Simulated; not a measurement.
# ScH4O, r2SCANh: a self-consistent calculation at fixed positions

Program: an electronic-structure code (development build), plane waves with its own PAW datasets. The system is an isolated atom, molecule or cluster in a periodic box.

## Input

Lengths are in Å, energies in eV and positions fractional. Keys for the starting density, mixing and convergence are left out.

```yaml
crystal:
  lattice:
    - [12.578293, 0.0, 0.0]
    - [0.0, 10.977259, 0.0]
    - [0.0, 0.0, 12.583942]
  atoms:
    - { symbol: Sc, position: [0.557738172, 0.551272984, 0.48632997] }
    - { symbol: H, position: [0.504339231, 0.593802627, 0.354335196] }
    - { symbol: H, position: [0.645505658, 0.422846149, 0.477849959] }
    - { symbol: O, position: [0.395205511, 0.473807596, 0.57869167] }
    - { symbol: H, position: [0.354494342, 0.406197373, 0.555703056] }
    - { symbol: H, position: [0.362202706, 0.495708519, 0.645664804] }
kpoints:
  mp_grid: { grid: [1, 1, 1], shift: [0, 0, 0] }
magnetization:
  spin_polarized: false
scf:
  occupations: { method: fermi_dirac }
hamiltonian:
  pseudopotentials: { kind: paw }
  xc: r2scanh
total_charge: -1
basis:
  ecutwfc: 500
```

## Result

- Free energy: -2771.4007 eV per cell, -461.9001 eV per atom (its zero depends on the PAW datasets)
- Valence electrons: 22
- k-points at the start of the run: 1
- Spin: not polarised

Electrons near each atom are the smooth valence density's integral over a sphere (radii in Å: Sc 1.40, H 0.66, O 0.95). The spheres may overlap, only waves up to 11 Å⁻¹ are summed, and the values aren't ionic charges.

| Atom | Electrons |
|---|---|
| Sc 1 | 9.39 |
| H 2 | 0.67 |
| H 3 | 0.69 |
| O 4 | 6.02 |
| H 5 | 1.10 |
| H 6 | 1.04 |

Long-wave Fourier components of the smooth valence density, as its integral over the cell times exp(-iG·r), in electrons:

| h k l | d, Å | Re | Im |
|---|---|---|---|
| 0 0 1 | 12.584 | -19.1 | 2.15 |
| 1 0 0 | 12.578 | -17.7 | -0.39 |
| 0 1 0 | 10.977 | -19.3 | 2.07 |
| 1 0 1 | 8.896 | 18.5 | -1.42 |
| 1 0 -1 | 8.896 | 12.7 | 0.78 |
| 0 1 1 | 8.272 | 18.3 | -3.74 |
| 0 1 -1 | 8.272 | 15.8 | 0.24 |
| 1 1 0 | 8.271 | 14.1 | -1.64 |
| 1 -1 0 | 8.271 | 17.5 | 2.92 |
| 1 1 1 | 6.912 | -16.3 | 2.66 |
| 1 1 -1 | 6.912 | -8.75 | 1.28 |
| 1 -1 1 | 6.912 | -17.2 | -0.38 |
| 1 -1 -1 | 6.912 | -14.0 | -3.51 |
| 0 0 2 | 6.292 | 13.2 | -3.19 |

This state isn't known to be the ground state.
